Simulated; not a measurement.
# PbTe, a composed functional: a self-consistent calculation at fixed positions

Program: an electronic-structure code (development build), plane waves with its own PAW datasets. The cell is a known structure type with other elements put in, at an estimated volume. It was generated, and needn't be a real material.

## Input

Lengths are in Å, energies in eV and positions fractional. Keys for the starting density, mixing and convergence are left out.

```yaml
crystal:
  lattice:
    - [0.0, 3.173633, 3.173633]
    - [3.173633, 0.0, 3.173633]
    - [3.173633, 3.173633, 0.0]
  atoms:
    - { symbol: Pb, position: [0.0, 0.0, 0.0] }
    - { symbol: Te, position: [0.25, 0.25, 0.25] }
kpoints:
  mp_grid: { grid: [3, 3, 3], shift: [0, 0, 0] }
magnetization:
  spin_polarized: false
scf:
  occupations: { method: fermi_dirac }
hamiltonian:
  pseudopotentials: { kind: paw }
  xc:
    exchange: hjs_pbesol
    correlation: pbesol
    exx: { coeff: 0.253, omega: 0.197 }
basis:
  ecutwfc: 420
```

## Result

The hybrid ran on the mesh above. Its free energy and density were then corrected to a 5×5×5 mesh, by adding the change that a PBEsol run showed between the two meshes.

- Free energy: -18724.0925 eV per cell, -9362.0462 eV per atom (its zero depends on the PAW datasets)
- Valence electrons: 30
- k-points at the start of the run: 4
- Spin: not polarised

Electrons near each atom are the smooth valence density's integral over a sphere (radii in Å: Pb 1.40, Te 1.40). The spheres may overlap, only waves up to 11 Å⁻¹ are summed, and the values aren't ionic charges.

| Atom | Electrons |
|---|---|
| Pb 1 | 12.24 |
| Te 2 | 14.36 |

Long-wave Fourier components of the smooth valence density, as its integral over the cell times exp(-iG·r), in electrons:

| h k l | d, Å | Re | Im |
|---|---|---|---|
| 0 0 1 | 3.665 | 8.92 | -11.0 |
| 0 1 0 | 3.665 | 8.92 | -11.0 |
| 1 0 0 | 3.665 | 8.92 | -11.0 |
| 1 1 1 | 3.665 | 8.92 | 11.0 |
| 0 1 1 | 3.174 | -1.92 | 0.00 |
| 1 0 1 | 3.174 | -1.92 | 0.00 |
| 1 1 0 | 3.174 | -1.92 | 0.00 |
| 0 1 -1 | 2.244 | 12.1 | 0.00 |
| 1 0 -1 | 2.244 | 12.1 | 0.00 |
| 1 1 2 | 2.244 | 12.1 | 0.00 |
| 1 2 1 | 2.244 | 12.1 | 0.00 |
| 1 -1 0 | 2.244 | 12.1 | 0.00 |
| 2 1 1 | 2.244 | 12.1 | 0.00 |
| 0 1 2 | 1.914 | 3.92 | 5.59 |

This state isn't known to be the ground state.
